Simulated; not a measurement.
# CrO2H, PBE: a self-consistent calculation at fixed positions

Program: an electronic-structure code (development build), plane waves with its own PAW datasets. The cell is strained, with displaced atoms. It was generated, and needn't be a real material.

## Input

Lengths are in Å, energies in eV and positions fractional. Keys for the starting density, mixing and convergence are left out.

```yaml
crystal:
  lattice:
    - [2.986707, 0.081982, -0.007233]
    - [-1.422355, 2.564684, 0.043111]
    - [-0.05822, -1.668466, 4.538944]
  atoms:
    - { symbol: Cr, position: [0.981887, 0.996868, 0.987448], spin: 3, spin_axis: [1.0, 0.0, 0.0] }
    - { symbol: O, position: [0.614852, 0.202946, 0.794808] }
    - { symbol: O, position: [0.414416, 0.783236, 0.234675] }
    - { symbol: H, position: [0.523474, 0.987439, 0.47179] }
kpoints:
  mp_grid: { grid: [7, 7, 4], shift: [0.5, 0.5, 0.0] }
magnetization:
  noncollinear: true
  spin_orbit: false
  spin_spiral: { q: [-0.198, 0.464, -0.257] }
scf:
  occupations: { method: fermi_dirac, width: 0.0106 }
hamiltonian:
  pseudopotentials: { kind: paw }
  xc: pbe
basis:
  ecutwfc: 420
```

## Result

- Free energy: -4529.7485 eV per cell, -1132.4371 eV per atom (its zero depends on the PAW datasets)
- Energy extrapolated to zero smearing: -4529.7485 eV per cell
- Valence electrons: 27
- k-points at the start of the run: 99
- Spin: spinor wavefunctions

Electrons near each atom are the smooth valence density's integral over a sphere (radii in Å: Cr 1.40, O 0.95, H 0.66). The spheres may overlap, only waves up to 11 Å⁻¹ are summed, and the values aren't ionic charges. The spin moments are the program's own, under a smooth weight round each atom that overlaps its neighbours', so an atom can show some of a neighbour's spin and they needn't add up to the total. Each is in the spiral's frame at its atom.

| Atom | Electrons | Spin moment (x, y, z), μB |
|---|---|---|
| Cr 1 | 14.15 | 2.48, 0.00, 0.00 |
| O 2 | 5.79 | 0.14, -0.11, 0.00 |
| O 3 | 5.82 | 0.11, -0.03, 0.00 |
| H 4 | 0.82 | 0.02, -0.01, 0.00 |

Long-wave Fourier components of the smooth valence density, as the integral over the cell of the density times exp(-iG·r), in electrons:

| h k l | d, Å | Re | Im |
|---|---|---|---|
| 0 0 1 | 4.564 | 12.6 | 0.57 |
| 1 0 0 | 2.608 | 1.43 | 1.65 |
| 0 1 -1 | 2.542 | 0.75 | -1.44 |
| 1 -1 0 | 2.496 | 1.76 | 1.66 |
| 1 0 -1 | 2.464 | 11.8 | 0.17 |
| 0 1 0 | 2.457 | 10.4 | 0.27 |
| 1 -1 1 | 2.357 | 11.5 | 0.50 |
| 0 0 2 | 2.282 | 1.27 | 2.55 |
| 1 0 1 | 2.107 | 2.56 | 2.27 |
| 1 -1 -1 | 2.054 | 2.32 | 0.19 |
| 0 1 -2 | 2.042 | 3.47 | -1.87 |
| 0 1 1 | 1.915 | 11.7 | 0.25 |
| 1 0 -2 | 1.895 | 11.4 | 0.38 |
| 1 -1 2 | 1.840 | 10.4 | -0.17 |

This state isn't known to be the ground state.
